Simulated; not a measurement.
# GaLiSnAu, a composed functional: a self-consistent calculation at fixed positions

Program: an electronic-structure code (development build), plane waves with its own PAW datasets. The cell is a known structure type with other elements put in, then strained and with its atoms displaced. It was generated, and needn't be a real material.

## Input

Lengths are in Å, energies in eV and positions fractional. Keys for the starting density, mixing and convergence are left out.

```yaml
crystal:
  lattice:
    - [-0.039582, 3.423961, 3.309476]
    - [3.085298, 0.118921, 3.150973]
    - [3.220164, 3.400324, -0.015945]
  atoms:
    - { symbol: Ga, position: [0.524499, 0.480436, 0.505502] }
    - { symbol: Li, position: [0.779345, 0.714102, 0.731269] }
    - { symbol: Sn, position: [0.004533, 0.907075, 0.087777] }
    - { symbol: Au, position: [0.260809, 0.219944, 0.274183] }
kpoints:
  mp_grid: { grid: [5, 5, 5], shift: [0.5, 0.0, 0.0] }
magnetization:
  spin_polarized: false
scf:
  occupations: { method: cold, width: 0.0492 }
  lower_state_search: "off"
hamiltonian:
  pseudopotentials: { kind: paw }
  xc: { exchange: r2scan, correlation: pbe }
basis:
  ecutwfc: 500
```

## Result

- Free energy: -23194.5868 eV per cell, -5798.6467 eV per atom (its zero depends on the PAW datasets)
- Energy extrapolated to zero smearing: -23194.5869 eV per cell
- Valence electrons: 49
- k-points at the start of the run: 63
- Spin: not polarised

Electrons near each atom are the smooth valence density's integral over a sphere (radii in Å: Ga 1.40, Li 1.40, Sn 1.40, Au 1.40). The spheres may overlap, only waves up to 11 Å⁻¹ are summed, and the values aren't ionic charges.

| Atom | Electrons |
|---|---|
| Ga 1 | 11.99 |
| Li 2 | 2.84 |
| Sn 3 | 12.44 |
| Au 4 | 18.03 |

Long-wave Fourier components of the smooth valence density, as its integral over the cell times exp(-iG·r), in electrons:

| h k l | d, Å | Re | Im |
|---|---|---|---|
| 1 0 0 | 3.840 | -0.87 | -10.7 |
| 0 0 1 | 3.806 | -4.27 | -16.4 |
| 1 1 1 | 3.771 | 0.34 | 12.5 |
| 0 1 0 | 3.596 | 0.06 | -7.39 |
| 1 0 1 | 3.349 | 2.45 | -3.80 |
| 1 1 0 | 3.232 | 2.54 | 2.73 |
| 0 1 1 | 3.168 | 3.83 | 0.00 |
| 2 1 1 | 2.379 | 24.8 | -2.81 |
| 1 1 2 | 2.338 | 23.4 | -5.23 |
| 1 0 -1 | 2.328 | 23.5 | 2.47 |
| 0 1 -1 | 2.276 | 19.7 | 9.69 |
| 1 -1 0 | 2.267 | 21.9 | -8.31 |
| 1 2 1 | 2.202 | 21.8 | 5.51 |
| 2 1 2 | 2.034 | -4.24 | -6.62 |

This state isn't known to be the ground state.
